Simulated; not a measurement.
# YRu2Si2, LDA with spin-orbit coupling: a self-consistent calculation at fixed positions

Program: an electronic-structure code (development build), plane waves with its own PAW datasets. The cell is strained, with displaced atoms. It was generated, and needn't be a real material.

## Input

Lengths are in Å, energies in eV and positions fractional. Keys for the starting density, mixing and convergence are left out.

```yaml
crystal:
  lattice:
    - [-0.002717, 4.159748, -0.023076]
    - [4.108532, -0.002717, 0.008835]
    - [2.042769, 2.104995, -4.746494]
  atoms:
    - { symbol: "Y", position: [0.99853, 0.003605, 0.990475] }
    - { symbol: Ru, position: [0.756066, 0.265185, 0.4848], spin: 2, spin_axis: [0.36611, 0.37726, -0.85067] }
    - { symbol: Ru, position: [0.271294, 0.773842, 0.508291], spin: 2, spin_axis: [0.36611, 0.37726, -0.85067] }
    - { symbol: Si, position: [0.386186, 0.375438, 0.243195] }
    - { symbol: Si, position: [0.611143, 0.63018, 0.756029] }
kpoints:
  mp_grid: { grid: [5, 5, 4], shift: [0.5, 0.0, 0.5] }
magnetization:
  noncollinear: true
  spin_orbit: true
scf:
  occupations: { method: fermi_dirac, width: 0.1061 }
hamiltonian:
  pseudopotentials: { kind: paw_fr }
  xc: lda
basis:
  ecutwfc: 420
```

## Result

- Free energy: -16487.4484 eV per cell, -3297.4897 eV per atom (its zero depends on the PAW datasets)
- Energy extrapolated to zero smearing: -16487.3952 eV per cell
- Valence electrons: 51
- k-points at the start of the run: 100
- Spin: spinor wavefunctions, with every site's spin moment under 0.01 μB

Electrons near each atom are the smooth valence density's integral over a sphere (radii in Å: Y 1.40, Ru 1.40, Si 1.40). The spheres may overlap, only waves up to 11 Å⁻¹ are summed, and the values aren't ionic charges.

| Atom | Electrons |
|---|---|
| Y 1 | 8.91 |
| Ru 2 | 15.47 |
| Ru 3 | 15.51 |
| Si 4 | 4.07 |
| Si 5 | 4.05 |

Long-wave Fourier components of the smooth valence density, as its integral over the cell times exp(-iG·r), in electrons:

| h k l | d, Å | Re | Im |
|---|---|---|---|
| 0 0 1 | 4.739 | -17.9 | -0.09 |
| 1 0 1 | 3.825 | 7.01 | 0.26 |
| 1 0 0 | 3.793 | 2.75 | 0.14 |
| 0 1 0 | 3.776 | 4.71 | -0.17 |
| 0 1 1 | 3.764 | 1.56 | 0.53 |
| 1 -1 0 | 2.925 | -11.8 | -0.48 |
| 1 1 1 | 2.921 | -11.2 | 3.74 |
| 1 0 2 | 2.530 | 1.87 | 0.69 |
| 0 1 -1 | 2.510 | 5.66 | -0.46 |
| 1 0 -1 | 2.503 | 4.42 | -0.15 |
| 1 -1 1 | 2.501 | 19.8 | 1.29 |
| 0 1 2 | 2.499 | 7.58 | 0.17 |
| 1 1 2 | 2.492 | 19.3 | -2.13 |
| 1 1 0 | 2.481 | 19.5 | -3.33 |

This state isn't known to be the ground state.
